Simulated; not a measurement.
# Cu2Ti2S4, a composed functional: a self-consistent calculation at fixed positions

Program: an electronic-structure code (development build), plane waves with its own PAW datasets. The cell is a known structure type with other elements put in, at an estimated volume. It was generated, and needn't be a real material.

## Input

Lengths are in Å, energies in eV and positions fractional. Keys for the starting density, mixing and convergence are left out.

```yaml
crystal:
  lattice:
    - [0.0, 5.34160275, 0.0]
    - [5.34160275, 0.0, 0.0]
    - [2.67080088, 2.67080088, -5.26333196]
  atoms:
    - { symbol: Cu, position: [0.0, 0.0, 0.0] }
    - { symbol: Cu, position: [0.75, 0.25, 0.5] }
    - { symbol: Ti, position: [0.5, 0.5, 0.0] }
    - { symbol: Ti, position: [0.25, 0.75, 0.5] }
    - { symbol: S, position: [0.375, 0.3824, 0.75] }
    - { symbol: S, position: [0.6176, 0.125, 0.25] }
    - { symbol: S, position: [0.875, 0.8676, 0.75] }
    - { symbol: S, position: [0.1324, 0.625, 0.25] }
kpoints:
  mp_grid: { grid: [4, 4, 4], shift: [0.0, 0.0, 0.5] }
magnetization:
  spin_polarized: false
scf:
  occupations: { method: methfessel_paxton, width: 0.0497 }
  lower_state_search: "off"
hamiltonian:
  pseudopotentials: { kind: paw }
  xc: { exchange: { b88: 0.18, rpbe: 0.82 }, correlation: lyp }
basis:
  ecutwfc: 420
```

## Result

- Free energy: -21905.7440 eV per cell, -2738.2180 eV per atom (its zero depends on the PAW datasets)
- Energy extrapolated to zero smearing: -21905.7439 eV per cell
- Valence electrons: 86
- k-points at the start of the run: 11
- Spin: not polarised

Electrons near each atom are the smooth valence density's integral over a sphere (radii in Å: Cu 1.40, Ti 1.40, S 1.32). The spheres may overlap, only waves up to 11 Å⁻¹ are summed, and the values aren't ionic charges.

| Atom | Electrons |
|---|---|
| Cu 1 | 18.72 |
| Cu 2 | 18.72 |
| Ti 3 | 11.28 |
| Ti 4 | 11.28 |
| S 5 | 5.63 |
| S 6 | 5.63 |
| S 7 | 5.63 |
| S 8 | 5.63 |

Long-wave Fourier components of the smooth valence density, as its integral over the cell times exp(-iG·r), in electrons:

| h k l | d, Å | Re | Im |
|---|---|---|---|
| 0 1 1 | 4.763 | 7.07 | 7.07 |
| 1 0 1 | 4.763 | 7.07 | -7.07 |
| 0 1 0 | 4.763 | 7.07 | -7.07 |
| 1 0 0 | 4.763 | 7.07 | 7.07 |
| 1 1 2 | 3.069 | 44.3 | -11.2 |
| 1 -1 1 | 3.069 | 44.3 | 11.2 |
| 1 -1 -1 | 3.069 | 44.3 | -11.2 |
| 1 1 0 | 3.069 | 44.3 | 11.2 |
| 0 1 2 | 2.933 | 7.43 | -7.43 |
| 1 0 2 | 2.933 | 7.43 | 7.43 |
| 0 1 -1 | 2.933 | 7.43 | 7.43 |
| 1 0 -1 | 2.933 | 7.43 | -7.43 |
| 0 2 1 | 2.671 | 32.3 | 0.00 |
| 2 0 1 | 2.671 | 32.3 | 0.00 |

This state isn't known to be the ground state.
